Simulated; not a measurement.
# Ba2Cd2Sb2Cl2, r2SCAN: a self-consistent calculation at fixed positions

Program: an electronic-structure code (development build), plane waves with its own PAW datasets. The cell is a known structure type with other elements put in, then strained and with its atoms displaced. It was generated, and needn't be a real material.

## Input

Lengths are in Å, energies in eV and positions fractional. Keys for the starting density, mixing and convergence are left out.

```yaml
crystal:
  lattice:
    - [4.85712, -0.007103, -0.026104]
    - [-0.007103, 4.885208, 0.045507]
    - [-0.055523, 0.096794, 10.088766]
  atoms:
    - { symbol: Ba, position: [0.264364, 0.243112, 0.319648] }
    - { symbol: Ba, position: [0.741438, 0.70609, 0.671581] }
    - { symbol: Cd, position: [0.298466, 0.749878, 0.982999] }
    - { symbol: Cd, position: [0.754996, 0.175233, 0.019833] }
    - { symbol: Sb, position: [0.305491, 0.226801, 0.829533] }
    - { symbol: Sb, position: [0.740264, 0.729712, 0.20148] }
    - { symbol: Cl, position: [0.223619, 0.70772, 0.500814] }
    - { symbol: Cl, position: [0.704678, 0.242769, 0.48325] }
kpoints:
  mp_grid: { grid: [4, 4, 2], shift: [0.5, 0.0, 0.0] }
magnetization:
  spin_polarized: false
scf:
  occupations: { method: fermi_dirac, width: 0.0415 }
  lower_state_search: "off"
hamiltonian:
  pseudopotentials: { kind: paw }
  xc: r2scan
basis:
  ecutwfc: 500
```

## Result

- Free energy: -43641.6787 eV per cell, -5455.2098 eV per atom (its zero depends on the PAW datasets)
- Energy extrapolated to zero smearing: -43641.6787 eV per cell
- Valence electrons: 104
- k-points at the start of the run: 16
- Spin: not polarised

Electrons near each atom are the smooth valence density's integral over a sphere (radii in Å: Ba 1.40, Cd 1.40, Sb 1.40, Cl 1.28). The spheres may overlap, only waves up to 11 Å⁻¹ are summed, and the values aren't ionic charges.

| Atom | Electrons |
|---|---|
| Ba 1 | 7.39 |
| Ba 2 | 7.34 |
| Cd 3 | 18.67 |
| Cd 4 | 18.66 |
| Sb 5 | 13.16 |
| Sb 6 | 13.13 |
| Cl 7 | 6.31 |
| Cl 8 | 6.33 |

Long-wave Fourier components of the smooth valence density, as its integral over the cell times exp(-iG·r), in electrons:

| h k l | d, Å | Re | Im |
|---|---|---|---|
| 0 0 1 | 10.087 | 28.0 | -2.36 |
| 0 0 2 | 5.043 | 19.9 | 3.34 |
| 0 1 0 | 4.885 | 5.22 | 1.41 |
| 1 0 0 | 4.857 | -10.9 | 1.30 |
| 0 1 1 | 4.429 | 16.3 | 0.07 |
| 1 0 -1 | 4.395 | -20.1 | 1.92 |
| 0 1 -1 | 4.364 | 2.53 | -0.58 |
| 1 0 1 | 4.358 | 9.08 | -4.12 |
| 0 1 2 | 3.542 | 22.0 | 0.87 |
| 1 0 -2 | 3.518 | -28.1 | 1.60 |
| 1 0 2 | 3.480 | 24.6 | -6.30 |
| 0 1 -2 | 3.476 | -9.12 | -2.16 |
| 1 -1 0 | 3.449 | -8.11 | 3.97 |
| 1 1 0 | 3.439 | 7.31 | 3.94 |

This state isn't known to be the ground state.
